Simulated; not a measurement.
# Mg2Se4O6, PBE: a self-consistent calculation at fixed positions

Program: an electronic-structure code (development build), plane waves with its own PAW datasets. The cell is a known structure type with other elements put in, at an estimated volume. It was generated, and needn't be a real material.

## Input

Lengths are in Å, energies in eV and positions fractional. Keys for the starting density, mixing and convergence are left out.

```yaml
crystal:
  lattice:
    - [4.481677, 0.0, 0.0]
    - [0.0, 10.475919, 0.0]
    - [0.0, 0.0, 3.574137]
  atoms:
    - { symbol: Mg, position: [0.25, 0.25, 0.369] }
    - { symbol: Mg, position: [0.75, 0.75, 0.631] }
    - { symbol: Se, position: [0.75, 0.086, 0.82] }
    - { symbol: Se, position: [0.75, 0.414, 0.82] }
    - { symbol: Se, position: [0.25, 0.914, 0.18] }
    - { symbol: Se, position: [0.25, 0.586, 0.18] }
    - { symbol: O, position: [0.75, 0.25, 0.453] }
    - { symbol: O, position: [0.25, 0.75, 0.547] }
    - { symbol: O, position: [0.25, 0.094, 0.869] }
    - { symbol: O, position: [0.25, 0.406, 0.869] }
    - { symbol: O, position: [0.75, 0.906, 0.131] }
    - { symbol: O, position: [0.75, 0.594, 0.131] }
kpoints:
  mp_grid: { grid: [4, 2, 5], shift: [0.5, 0.5, 0.0] }
magnetization:
  spin_polarized: false
scf:
  occupations: { method: fermi_dirac }
  lower_state_search: "off"
hamiltonian:
  pseudopotentials: { kind: paw }
  xc: pbe
basis:
  ecutwfc: 420
```

## Result

- Free energy: -29120.6396 eV per cell, -2426.7200 eV per atom (its zero depends on the PAW datasets)
- Energy extrapolated to zero smearing: -29120.5548 eV per cell
- Valence electrons: 120
- k-points at the start of the run: 6
- Spin: not polarised

Electrons near each atom are the smooth valence density's integral over a sphere (radii in Å: Mg 1.40, Se 1.40, O 0.95). The spheres may overlap, only waves up to 11 Å⁻¹ are summed, and the values aren't ionic charges.

| Atom | Electrons |
|---|---|
| Mg 1 | 8.76 |
| Mg 2 | 8.76 |
| Se 3 | 14.76 |
| Se 4 | 14.76 |
| Se 5 | 14.76 |
| Se 6 | 14.76 |
| O 7 | 5.54 |
| O 8 | 5.54 |
| O 9 | 5.52 |
| O 10 | 5.52 |
| O 11 | 5.52 |
| O 12 | 5.52 |

Long-wave Fourier components of the smooth valence density, as its integral over the cell times exp(-iG·r), in electrons:

| h k l | d, Å | Re | Im |
|---|---|---|---|
| 0 2 0 | 5.238 | 6.26 | 0.00 |
| 1 1 0 | 4.120 | 9.14 | 0.00 |
| 1 -1 0 | 4.120 | -9.14 | 0.00 |
| 0 0 1 | 3.574 | 13.6 | 0.00 |
| 0 1 1 | 3.383 | 15.3 | 0.00 |
| 0 1 -1 | 3.383 | -15.3 | 0.00 |
| 0 2 1 | 2.952 | 30.2 | 0.00 |
| 0 2 -1 | 2.952 | 30.2 | 0.00 |
| 1 0 1 | 2.794 | -32.2 | 0.00 |
| 1 0 -1 | 2.794 | 32.2 | 0.00 |
| 1 3 0 | 2.755 | 29.6 | 0.00 |
| 1 -3 0 | 2.755 | -29.6 | 0.00 |
| 1 1 1 | 2.700 | 3.98 | 0.00 |
| 1 1 -1 | 2.700 | 3.98 | 0.00 |

This state isn't known to be the ground state.
